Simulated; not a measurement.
# Bi2O4Br2Sr2, PBE: a self-consistent calculation at fixed positions

Program: an electronic-structure code (development build), plane waves with its own PAW datasets. The cell is strained, with displaced atoms. It was generated, and needn't be a real material.

## Input

Lengths are in Å, energies in eV and positions fractional. Keys for the starting density, mixing and convergence are left out.

```yaml
crystal:
  lattice:
    - [5.443178, 0.056102, 0.105017]
    - [2.659216, -6.434473, 0.032449]
    - [-0.102803, -0.017663, -5.504222]
  atoms:
    - { symbol: Bi, position: [0.068581, 0.842274, 0.747665] }
    - { symbol: Bi, position: [0.919661, 0.157909, 0.251516] }
    - { symbol: O, position: [0.249456, 0.001716, 0.999577] }
    - { symbol: O, position: [0.756914, 0.00332, 0.501035] }
    - { symbol: O, position: [0.740331, 0.009846, 0.997323] }
    - { symbol: O, position: [0.242447, 0.995551, 0.502534] }
    - { symbol: Br, position: [0.750011, 0.501767, 0.740905] }
    - { symbol: Br, position: [0.253113, 0.490305, 0.254308] }
    - { symbol: Sr, position: [0.398319, 0.205739, 0.75038] }
    - { symbol: Sr, position: [0.597364, 0.793226, 0.250088] }
kpoints:
  mp_grid: { grid: [4, 3, 3], shift: [0.0, 0.0, 0.5] }
magnetization:
  spin_polarized: false
scf:
  occupations: { method: cold, width: 0.0558 }
  lower_state_search: "off"
hamiltonian:
  pseudopotentials: { kind: paw }
  xc: pbe
basis:
  ecutwfc: 420
```

## Result

- Free energy: -39726.1455 eV per cell, -3972.6145 eV per atom (its zero depends on the PAW datasets)
- Energy extrapolated to zero smearing: -39726.1455 eV per cell
- Valence electrons: 88
- k-points at the start of the run: 19
- Spin: not polarised

Electrons near each atom are the smooth valence density's integral over a sphere (radii in Å: Bi 1.40, O 0.95, Br 1.40, Sr 1.40). The spheres may overlap, only waves up to 11 Å⁻¹ are summed, and the values aren't ionic charges.

| Atom | Electrons |
|---|---|
| Bi 1 | 12.91 |
| Bi 2 | 12.92 |
| O 3 | 5.72 |
| O 4 | 5.76 |
| O 5 | 5.74 |
| O 6 | 5.74 |
| Br 7 | 6.12 |
| Br 8 | 6.12 |
| Sr 9 | 8.25 |
| Sr 10 | 8.20 |

Long-wave Fourier components of the smooth valence density, as the integral over the cell of the density times exp(-iG·r), in electrons:

| h k l | d, Å | Re | Im |
|---|---|---|---|
| 0 1 0 | 6.462 | 29.5 | -0.68 |
| 0 0 1 | 5.501 | -0.71 | 0.24 |
| 1 0 0 | 5.049 | 8.72 | 0.56 |
| 1 1 0 | 4.978 | 8.84 | 0.51 |
| 0 1 1 | 4.201 | -5.03 | -0.21 |
| 0 1 -1 | 4.177 | 5.55 | -0.75 |
| 1 0 -1 | 3.791 | -8.44 | -0.62 |
| 1 1 -1 | 3.752 | 7.95 | 0.46 |
| 1 0 1 | 3.652 | 6.45 | 0.35 |
| 1 1 1 | 3.633 | -9.69 | -0.24 |
| 1 -1 0 | 3.410 | 5.40 | 0.04 |
| 1 2 0 | 3.345 | 6.33 | 0.12 |
| 0 2 0 | 3.231 | 9.91 | -0.35 |
| 1 -1 -1 | 2.936 | -30.2 | -0.40 |

This state isn't known to be the ground state.
